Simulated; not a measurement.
# Lu2P2O8, a composed functional: a self-consistent calculation at fixed positions

Program: an electronic-structure code (development build), plane waves with its own PAW datasets. The cell matches entry 9013508 of the Crystallography Open Database, at 0.987 times its volume per atom.

## Input

Lengths are in Å, energies in eV and positions fractional. Keys for the starting density, mixing and convergence are left out.

```yaml
crystal:
  lattice:
    - [-3.3805747, 3.3805747, 2.96597968]
    - [3.3805747, -3.3805747, 2.96597968]
    - [3.3805747, 3.3805747, -2.96597968]
  atoms:
    - { symbol: Lu, position: [0.875, 0.125, 0.75] }
    - { symbol: Lu, position: [0.125, 0.875, 0.25] }
    - { symbol: P, position: [0.625, 0.375, 0.25] }
    - { symbol: P, position: [0.375, 0.625, 0.75] }
    - { symbol: O, position: [0.6435, 0.216, 0.4275] }
    - { symbol: O, position: [0.216, 0.2885, 0.5725] }
    - { symbol: O, position: [0.2885, 0.216, 0.0725] }
    - { symbol: O, position: [0.216, 0.6435, 0.9275] }
    - { symbol: O, position: [0.3565, 0.784, 0.5725] }
    - { symbol: O, position: [0.784, 0.3565, 0.0725] }
    - { symbol: O, position: [0.7115, 0.784, 0.9275] }
    - { symbol: O, position: [0.784, 0.7115, 0.4275] }
kpoints:
  mp_grid: { grid: [4, 4, 4], shift: [0.5, 0.5, 0.5] }
magnetization:
  spin_polarized: false
scf:
  occupations: { method: fermi_dirac }
  lower_state_search: "off"
hamiltonian:
  pseudopotentials: { kind: paw }
  xc: { exchange: { pbe: 0.61, rpbe: 0.39 }, correlation: lda }
basis:
  ecutwfc: 420
```

## Result

- Free energy: -35808.1957 eV per cell, -2984.0163 eV per atom (its zero depends on the PAW datasets)
- Energy extrapolated to zero smearing: -35808.1957 eV per cell
- Valence electrons: 108
- k-points at the start of the run: 11
- Spin: not polarised

Electrons near each atom are the smooth valence density's integral over a sphere (radii in Å: Lu 1.40, P 1.39, O 0.95). The spheres may overlap, only waves up to 11 Å⁻¹ are summed, and the values aren't ionic charges.

| Atom | Electrons |
|---|---|
| Lu 1 | 22.99 |
| Lu 2 | 22.99 |
| P 3 | 10.10 |
| P 4 | 10.10 |
| O 5 | 6.00 |
| O 6 | 6.00 |
| O 7 | 6.00 |
| O 8 | 6.00 |
| O 9 | 6.00 |
| O 10 | 6.00 |
| O 11 | 6.00 |
| O 12 | 6.00 |

Long-wave Fourier components of the smooth valence density, as its integral over the cell times exp(-iG·r), in electrons:

| h k l | d, Å | Re | Im |
|---|---|---|---|
| 0 1 0 | 4.459 | 20.2 | 0.00 |
| 0 1 -1 | 4.459 | -20.2 | 0.00 |
| 1 0 0 | 4.459 | 20.2 | 0.00 |
| 1 0 -1 | 4.459 | 20.2 | 0.00 |
| 1 -1 1 | 3.381 | -47.9 | 0.00 |
| 1 -1 -1 | 3.381 | 47.9 | 0.00 |
| 0 1 1 | 2.694 | 11.7 | 0.00 |
| 0 1 -2 | 2.694 | -11.7 | 0.00 |
| 1 0 1 | 2.694 | -11.7 | 0.00 |
| 1 0 -2 | 2.694 | -11.7 | 0.00 |
| 1 -2 0 | 2.694 | -11.7 | 0.00 |
| 1 -2 1 | 2.694 | -11.7 | 0.00 |
| 2 -1 0 | 2.694 | -11.7 | 0.00 |
| 2 -1 -1 | 2.694 | 11.7 | 0.00 |

This state isn't known to be the ground state.
